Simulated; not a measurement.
# CeIrSn, a composed functional: a self-consistent calculation at fixed positions

Program: an electronic-structure code (development build), plane waves with its own PAW datasets. The cell is a known structure type with other elements put in, at an estimated volume. It was generated, and needn't be a real material.

## Input

Lengths are in Å, energies in eV and positions fractional. Keys for the starting density, mixing and convergence are left out.

```yaml
crystal:
  lattice:
    - [0.0, 3.334891, 3.334891]
    - [3.334891, 0.0, 3.334891]
    - [3.334891, 3.334891, 0.0]
  atoms:
    - { symbol: Ce, position: [0.0, 0.0, 0.0] }
    - { symbol: Ir, position: [0.5, 0.5, 0.5] }
    - { symbol: Sn, position: [0.25, 0.25, 0.25] }
kpoints:
  mp_grid: { grid: [5, 5, 5], shift: [0.0, 0.0, 0.0] }
magnetization:
  spin_polarized: false
scf:
  occupations: { method: fermi_dirac }
  lower_state_search: "off"
hamiltonian:
  pseudopotentials: { kind: paw }
  xc: { exchange: rpbe, correlation: lda }
basis:
  ecutwfc: 420
```

## Result

- Free energy: -24779.7063 eV per cell, -8259.9021 eV per atom (its zero depends on the PAW datasets)
- Energy extrapolated to zero smearing: -24779.5946 eV per cell
- Valence electrons: 43
- k-points at the start of the run: 10
- Spin: not polarised

Electrons near each atom are the smooth valence density's integral over a sphere (radii in Å: Ce 1.40, Ir 1.40, Sn 1.40). The spheres may overlap, only waves up to 11 Å⁻¹ are summed, and the values aren't ionic charges.

| Atom | Electrons |
|---|---|
| Ce 1 | 9.47 |
| Ir 2 | 15.82 |
| Sn 3 | 12.59 |

Long-wave Fourier components of the smooth valence density, as the integral over the cell of the density times exp(-iG·r), in electrons:

| h k l | d, Å | Re | Im |
|---|---|---|---|
| 0 0 1 | 3.851 | -5.78 | -9.82 |
| 0 1 0 | 3.851 | -5.78 | -9.82 |
| 1 0 0 | 3.851 | -5.78 | -9.82 |
| 1 1 1 | 3.851 | -5.78 | 9.82 |
| 0 1 1 | 3.335 | 7.48 | 0.00 |
| 1 0 1 | 3.335 | 7.48 | 0.00 |
| 1 1 0 | 3.335 | 7.48 | 0.00 |
| 0 1 -1 | 2.358 | 16.6 | 0.00 |
| 1 0 -1 | 2.358 | 16.6 | 0.00 |
| 1 1 2 | 2.358 | 16.6 | 0.00 |
| 1 2 1 | 2.358 | 16.6 | 0.00 |
| 1 -1 0 | 2.358 | 16.6 | 0.00 |
| 2 1 1 | 2.358 | 16.6 | 0.00 |
| 0 1 2 | 2.011 | -4.11 | 5.20 |

This state isn't known to be the ground state. Spin polarisation was switched off, and a magnetic state may lie much lower.
